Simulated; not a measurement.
# Ir4B4Ce2, RPBE: a self-consistent calculation at fixed positions

Program: an electronic-structure code (development build), plane waves with its own PAW datasets. The cell is a slab in vacuum. It was generated, and needn't be a real material.

## Input

Lengths are in Å, energies in eV and positions fractional. Keys for the starting density, mixing and convergence are left out.

```yaml
crystal:
  lattice:
    - [6.06215, 0.0, 0.0]
    - [-1.469509, 5.325209, 0.0]
    - [0.0, 0.0, 20.36045395]
  atoms:
    - { symbol: Ir, position: [0.800731, 0.481324, 0.49432826], spin: 1.0 }
    - { symbol: Ir, position: [0.227558, 0.595671, 0.55069592], spin: -1.0 }
    - { symbol: Ir, position: [0.821739, 0.987267, 0.50189193], spin: 1.0 }
    - { symbol: Ir, position: [0.398499, 0.868567, 0.44267116], spin: -1.0 }
    - { symbol: B, position: [0.954578, 0.2839, 0.56676132] }
    - { symbol: B, position: [0.092456, 0.813905, 0.48559689] }
    - { symbol: B, position: [0.675158, 0.205243, 0.4282717] }
    - { symbol: B, position: [0.55273, 0.6681, 0.51010478] }
    - { symbol: Ce, position: [0.196119, 0.308905, 0.41747596], spin: 1.0 }
    - { symbol: Ce, position: [0.416682, 0.149961, 0.58252404], spin: -1.0 }
kpoints:
  mp_grid: { grid: [3, 4, 1], shift: [0.0, 0.0, 0.0] }
magnetization:
  spin_polarized: true
scf:
  occupations: { method: fermi_dirac }
  lower_state_search: "off"
hamiltonian:
  pseudopotentials: { kind: paw }
  xc: rpbe
efield:
  axis: 3
  dipole_correction: true
  amplitude: 0.063
basis:
  ecutwfc: 420
```

## Result

- Free energy: -61595.1174 eV per cell, -6159.5117 eV per atom (its zero depends on the PAW datasets)
- Energy extrapolated to zero smearing: -61594.8749 eV per cell
- Valence electrons: 104
- k-points at the start of the run: 7
- Spin: collinear
- Total spin moment of the cell: about -0.1 μB

Electrons near each atom are the smooth valence density's integral over a sphere (radii in Å: Ir 1.40, B 1.15, Ce 1.40). The spheres may overlap, only waves up to 11 Å⁻¹ are summed, and the values aren't ionic charges. The spin moments are the program's own, from other spheres that don't overlap.

| Atom | Electrons | Spin moment, μB |
|---|---|---|
| Ir 1 | 16.37 | 0.01 |
| Ir 2 | 16.32 | 0.01 |
| Ir 3 | 16.33 | -0.01 |
| Ir 4 | 16.28 | -0.02 |
| B 5 | 2.93 | 0.00 |
| B 6 | 3.26 | 0.00 |
| B 7 | 2.87 | 0.01 |
| B 8 | 3.31 | 0.00 |
| Ce 9 | 9.31 | 0.91 |
| Ce 10 | 9.29 | -1.00 |

Long-wave Fourier components of the smooth valence density, as its integral over the cell times exp(-iG·r), in electrons:

| h k l | d, Å | Re | Im |
|---|---|---|---|
| 0 0 1 | 20.360 | -96.8 | -1.25 |
| 0 0 2 | 10.180 | 77.8 | 2.10 |
| 0 0 3 | 6.787 | -53.1 | -2.32 |
| 1 0 0 | 5.844 | -2.52 | -6.69 |
| 1 0 1 | 5.617 | 1.76 | 4.73 |
| 1 0 -1 | 5.617 | 0.88 | 3.12 |
| 0 1 0 | 5.325 | -0.26 | 3.16 |
| 0 1 1 | 5.152 | 1.14 | -7.64 |
| 0 1 -1 | 5.152 | -0.07 | -1.03 |
| 0 0 4 | 5.090 | 29.2 | 1.96 |
| 1 0 2 | 5.068 | 0.71 | 1.39 |
| 1 0 -2 | 5.068 | 2.97 | 5.35 |
| 0 1 2 | 4.719 | -2.36 | 13.6 |
| 0 1 -2 | 4.719 | -0.11 | 0.74 |

A later search on this cell and these settings reached a state 1.4 meV per atom lower, so the state above isn't the ground state. An open f shell has many self-consistent states, and a run often ends in a higher one.
